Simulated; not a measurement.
# Zn2Si2La2, r2SCANh: a self-consistent calculation at fixed positions

Program: an electronic-structure code (development build), plane waves with its own PAW datasets. The cell is a known structure type with other elements put in, at an estimated volume. It was generated, and needn't be a real material.

## Input

Lengths are in Å, energies in eV and positions fractional. Keys for the starting density, mixing and convergence are left out.

```yaml
crystal:
  lattice:
    - [2.164514, 3.749046, 0.0]
    - [-2.164514, 3.749046, 0.0]
    - [0.0, 0.0, 8.67013]
  atoms:
    - { symbol: Zn, position: [0.3333, 0.3334, 0.25] }
    - { symbol: Zn, position: [0.6666, 0.6667, 0.75] }
    - { symbol: Si, position: [0.3333, 0.3334, 0.75] }
    - { symbol: Si, position: [0.6666, 0.6667, 0.25] }
    - { symbol: La, position: [0.0, 0.0, 0.0] }
    - { symbol: La, position: [0.0, 0.0, 0.5] }
kpoints:
  mp_grid: { grid: [3, 3, 1], shift: [0, 0, 0] }
magnetization:
  spin_polarized: false
scf:
  occupations: { method: cold, width: 0.0393 }
hamiltonian:
  pseudopotentials: { kind: paw }
  xc: r2scanh
basis:
  ecutwfc: 500
```

## Result

The hybrid ran on the mesh above. Its free energy and density were then corrected to a 5×5×2 mesh, by adding the change that an r2SCAN run showed between the two meshes.

- Free energy: -20461.6282 eV per cell, -3410.2714 eV per atom (its zero depends on the PAW datasets)
- Valence electrons: 54
- k-points at the start of the run: 4
- Spin: not polarised

Electrons near each atom are the smooth valence density's integral over a sphere (radii in Å: Zn 1.40, Si 1.40, La 1.40). The spheres may overlap, only waves up to 11 Å⁻¹ are summed, and the values aren't ionic charges.

| Atom | Electrons |
|---|---|
| Zn 1 | 11.44 |
| Zn 2 | 11.44 |
| Si 3 | 3.35 |
| Si 4 | 3.35 |
| La 5 | 8.09 |
| La 6 | 8.09 |

Long-wave Fourier components of the smooth valence density, as the integral over the cell of the density times exp(-iG·r), in electrons:

| h k l | d, Å | Re | Im |
|---|---|---|---|
| 0 0 2 | 4.335 | -11.6 | 0.00 |
| 1 0 0 | 3.749 | -0.43 | 0.00 |
| 0 1 0 | 3.749 | -0.43 | 0.00 |
| 1 1 0 | 3.749 | -0.41 | 0.00 |
| 0 1 1 | 3.441 | -13.0 | 0.00 |
| 0 1 -1 | 3.441 | 13.0 | 0.00 |
| 1 0 1 | 3.441 | -13.0 | 0.00 |
| 1 0 -1 | 3.441 | 13.0 | 0.00 |
| 1 1 1 | 3.441 | 13.0 | 0.00 |
| 1 1 -1 | 3.441 | -13.0 | 0.00 |
| 1 0 2 | 2.836 | 16.2 | 0.00 |
| 1 0 -2 | 2.836 | 16.2 | 0.00 |
| 0 1 2 | 2.836 | 16.2 | 0.00 |
| 0 1 -2 | 2.836 | 16.2 | 0.00 |

This state isn't known to be the ground state.
